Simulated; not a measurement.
# Lu4S8Mg2, RPBE: a self-consistent calculation at fixed positions

Program: an electronic-structure code (development build), plane waves with its own PAW datasets. The cell is a known structure type with other elements put in, at an estimated volume, with no exact symmetry. It was generated, and needn't be a real material.

## Input

Lengths are in Å, energies in eV and positions fractional. Keys for the starting density, mixing and convergence are left out.

```yaml
crystal:
  lattice:
    - [-0.09198382, 5.40725246, 5.52255534]
    - [5.38113468, -0.19213001, 5.62270153]
    - [5.30863447, 5.43489745, -0.11962981]
  atoms:
    - { symbol: Lu, position: [0.62064, 0.629673, 0.624107] }
    - { symbol: Lu, position: [0.134754, 0.634981, 0.615701] }
    - { symbol: Lu, position: [0.628523, 0.624363, 0.126493] }
    - { symbol: Lu, position: [0.626149, 0.115582, 0.636264] }
    - { symbol: S, position: [0.378358, 0.364915, 0.381519] }
    - { symbol: S, position: [0.377201, 0.878004, 0.871092] }
    - { symbol: S, position: [0.367152, 0.376493, 0.892156] }
    - { symbol: S, position: [0.887214, 0.368319, 0.877167] }
    - { symbol: S, position: [0.865197, 0.386211, 0.362657] }
    - { symbol: S, position: [0.887183, 0.876988, 0.881821] }
    - { symbol: S, position: [0.368905, 0.872713, 0.377433] }
    - { symbol: S, position: [0.862141, 0.881699, 0.361386] }
    - { symbol: Mg, position: [0.007791, 0.005626, 0.006833] }
    - { symbol: Mg, position: [0.251103, 0.257699, 0.252818] }
kpoints:
  mp_grid: { grid: [3, 3, 3], shift: [0.0, 0.0, 0.5] }
magnetization:
  spin_polarized: false
scf:
  occupations: { method: fermi_dirac }
  lower_state_search: "off"
hamiltonian:
  pseudopotentials: { kind: paw }
  xc: rpbe
basis:
  ecutwfc: 420
```

## Result

- Free energy: -70100.9881 eV per cell, -5007.2134 eV per atom (its zero depends on the PAW datasets)
- Energy extrapolated to zero smearing: -70100.9880 eV per cell
- Valence electrons: 168
- k-points at the start of the run: 14
- Spin: not polarised

Electrons near each atom are the smooth valence density's integral over a sphere (radii in Å: Lu 1.40, S 1.32, Mg 1.40). The spheres may overlap, only waves up to 11 Å⁻¹ are summed, and the values aren't ionic charges.

| Atom | Electrons |
|---|---|
| Lu 1 | 22.75 |
| Lu 2 | 22.74 |
| Lu 3 | 22.77 |
| Lu 4 | 22.72 |
| S 5 | 5.47 |
| S 6 | 5.47 |
| S 7 | 5.42 |
| S 8 | 5.40 |
| S 9 | 5.45 |
| S 10 | 5.43 |
| S 11 | 5.45 |
| S 12 | 5.43 |
| Mg 13 | 9.32 |
| Mg 14 | 9.23 |

Long-wave Fourier components of the smooth valence density, as its integral over the cell times exp(-iG·r), in electrons:

| h k l | d, Å | Re | Im |
|---|---|---|---|
| 0 1 0 | 6.502 | -20.7 | 24.6 |
| 0 0 1 | 6.385 | -22.0 | 21.4 |
| 1 0 0 | 6.353 | -23.6 | 21.2 |
| 1 1 1 | 6.208 | -23.2 | -21.4 |
| 1 1 0 | 5.629 | 0.85 | -0.43 |
| 1 0 1 | 5.512 | 2.23 | -0.42 |
| 0 1 1 | 5.389 | -0.36 | -0.06 |
| 0 1 -1 | 4.019 | 15.6 | -6.57 |
| 1 -1 0 | 3.913 | 15.5 | 2.06 |
| 1 0 -1 | 3.901 | 15.6 | 3.81 |
| 1 2 1 | 3.884 | 15.2 | -5.44 |
| 2 1 1 | 3.863 | 15.4 | -0.63 |
| 1 1 2 | 3.796 | 15.3 | -2.19 |
| 1 2 0 | 3.417 | 31.8 | 36.7 |

This state isn't known to be the ground state.
